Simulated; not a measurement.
# P2Sr2Ag2, a composed functional: a self-consistent calculation at fixed positions

Program: an electronic-structure code (development build), plane waves with its own PAW datasets. The cell is strained, with displaced atoms. It was generated, and needn't be a real material.

## Input

Lengths are in Å, energies in eV and positions fractional. Keys for the starting density, mixing and convergence are left out.

```yaml
crystal:
  lattice:
    - [4.352368, 0.063728, -0.042224]
    - [-2.120993, 3.662293, 0.060902]
    - [-0.078817, 0.085764, 8.237924]
  atoms:
    - { symbol: P, position: [0.318195, 0.616983, 0.257515] }
    - { symbol: P, position: [0.651945, 0.346139, 0.736603] }
    - { symbol: Sr, position: [0.044955, 0.986371, 0.983247] }
    - { symbol: Sr, position: [0.93856, 0.952198, 0.501869] }
    - { symbol: Ag, position: [0.354683, 0.683459, 0.7226] }
    - { symbol: Ag, position: [0.6442, 0.322356, 0.232788] }
kpoints:
  mp_grid: { grid: [5, 5, 3], shift: [0.0, 0.5, 0.0] }
magnetization:
  spin_polarized: false
scf:
  occupations: { method: fermi_dirac, width: 0.0892 }
  lower_state_search: "off"
hamiltonian:
  pseudopotentials: { kind: paw }
  xc: { exchange: { rpw86: 0.3, slater: 0.7 }, correlation: pbe }
basis:
  ecutwfc: 420
```

## Result

- Free energy: -23320.2979 eV per cell, -3886.7163 eV per atom (its zero depends on the PAW datasets)
- Energy extrapolated to zero smearing: -23320.2953 eV per cell
- Valence electrons: 68
- k-points at the start of the run: 38
- Spin: not polarised

Electrons near each atom are the smooth valence density's integral over a sphere (radii in Å: P 1.39, Sr 1.40, Ag 1.40). The spheres may overlap, only waves up to 11 Å⁻¹ are summed, and the values aren't ionic charges.

| Atom | Electrons |
|---|---|
| P 1 | 4.57 |
| P 2 | 4.64 |
| Sr 3 | 8.06 |
| Sr 4 | 8.12 |
| Ag 5 | 18.32 |
| Ag 6 | 18.28 |

Long-wave Fourier components of the smooth valence density, as the integral over the cell of the density times exp(-iG·r), in electrons:

| h k l | d, Å | Re | Im |
|---|---|---|---|
| 0 0 1 | 8.235 | -1.78 | 0.82 |
| 0 0 2 | 4.118 | -22.4 | -7.40 |
| 1 0 0 | 3.798 | -9.46 | 0.28 |
| 1 -1 0 | 3.700 | -3.64 | -1.86 |
| 0 1 0 | 3.692 | -4.34 | 2.01 |
| 1 0 -1 | 3.457 | -16.8 | -0.90 |
| 1 0 1 | 3.441 | 18.4 | -0.16 |
| 1 -1 -1 | 3.411 | 19.7 | -5.71 |
| 0 1 1 | 3.397 | -20.5 | -3.01 |
| 0 1 -1 | 3.342 | 21.7 | -5.94 |
| 1 -1 1 | 3.341 | -19.2 | -5.61 |
| 1 0 -2 | 2.800 | 23.9 | -4.57 |
| 1 -1 -2 | 2.791 | 18.2 | -4.31 |
| 1 0 2 | 2.783 | 22.7 | 5.12 |

This state isn't known to be the ground state.
